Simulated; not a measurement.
# PrSe, LDA: a self-consistent calculation at fixed positions

Program: an electronic-structure code (development build), plane waves with its own PAW datasets. The cell is a known structure type with other elements put in, at an estimated volume. It was generated, and needn't be a real material.

## Input

Lengths are in Å, energies in eV and positions fractional. Keys for the starting density, mixing and convergence are left out.

```yaml
crystal:
  lattice:
    - [0.0, 2.899006, 2.899006]
    - [2.899006, 0.0, 2.899006]
    - [2.899006, 2.899006, 0.0]
  atoms:
    - { symbol: Pr, position: [0.5, 0.5, 0.5] }
    - { symbol: Se, position: [0.0, 0.0, 0.0] }
kpoints:
  mp_grid: { grid: [5, 5, 5], shift: [0.0, 0.0, 0.0] }
magnetization:
  spin_polarized: false
scf:
  occupations: { method: fermi_dirac, width: 0.0489 }
  lower_state_search: "off"
hamiltonian:
  pseudopotentials: { kind: paw }
  xc: lda
basis:
  ecutwfc: 420
```

## Result

- Free energy: -12138.7236 eV per cell, -6069.3618 eV per atom (its zero depends on the PAW datasets)
- Energy extrapolated to zero smearing: -12138.6592 eV per cell
- Valence electrons: 29
- k-points at the start of the run: 10
- Spin: not polarised

Electrons near each atom are the smooth valence density's integral over a sphere (radii in Å: Pr 1.40, Se 1.40). The spheres may overlap, only waves up to 11 Å⁻¹ are summed, and the values aren't ionic charges.

| Atom | Electrons |
|---|---|
| Pr 1 | 10.47 |
| Se 2 | 15.22 |

Long-wave Fourier components of the smooth valence density, as its integral over the cell times exp(-iG·r), in electrons:

| h k l | d, Å | Re | Im |
|---|---|---|---|
| 0 0 1 | 3.348 | 5.19 | 0.00 |
| 0 1 0 | 3.348 | 5.19 | 0.00 |
| 1 0 0 | 3.348 | 5.19 | 0.00 |
| 1 1 1 | 3.348 | 5.19 | 0.00 |
| 0 1 1 | 2.899 | 16.0 | 0.00 |
| 1 0 1 | 2.899 | 16.0 | 0.00 |
| 1 1 0 | 2.899 | 16.0 | 0.00 |
| 0 1 -1 | 2.050 | 10.6 | 0.00 |
| 1 0 -1 | 2.050 | 10.6 | 0.00 |
| 1 1 2 | 2.050 | 10.6 | 0.00 |
| 1 2 1 | 2.050 | 10.6 | 0.00 |
| 1 -1 0 | 2.050 | 10.6 | 0.00 |
| 2 1 1 | 2.050 | 10.6 | 0.00 |
| 0 1 2 | 1.748 | 5.22 | 0.00 |

This state isn't known to be the ground state.
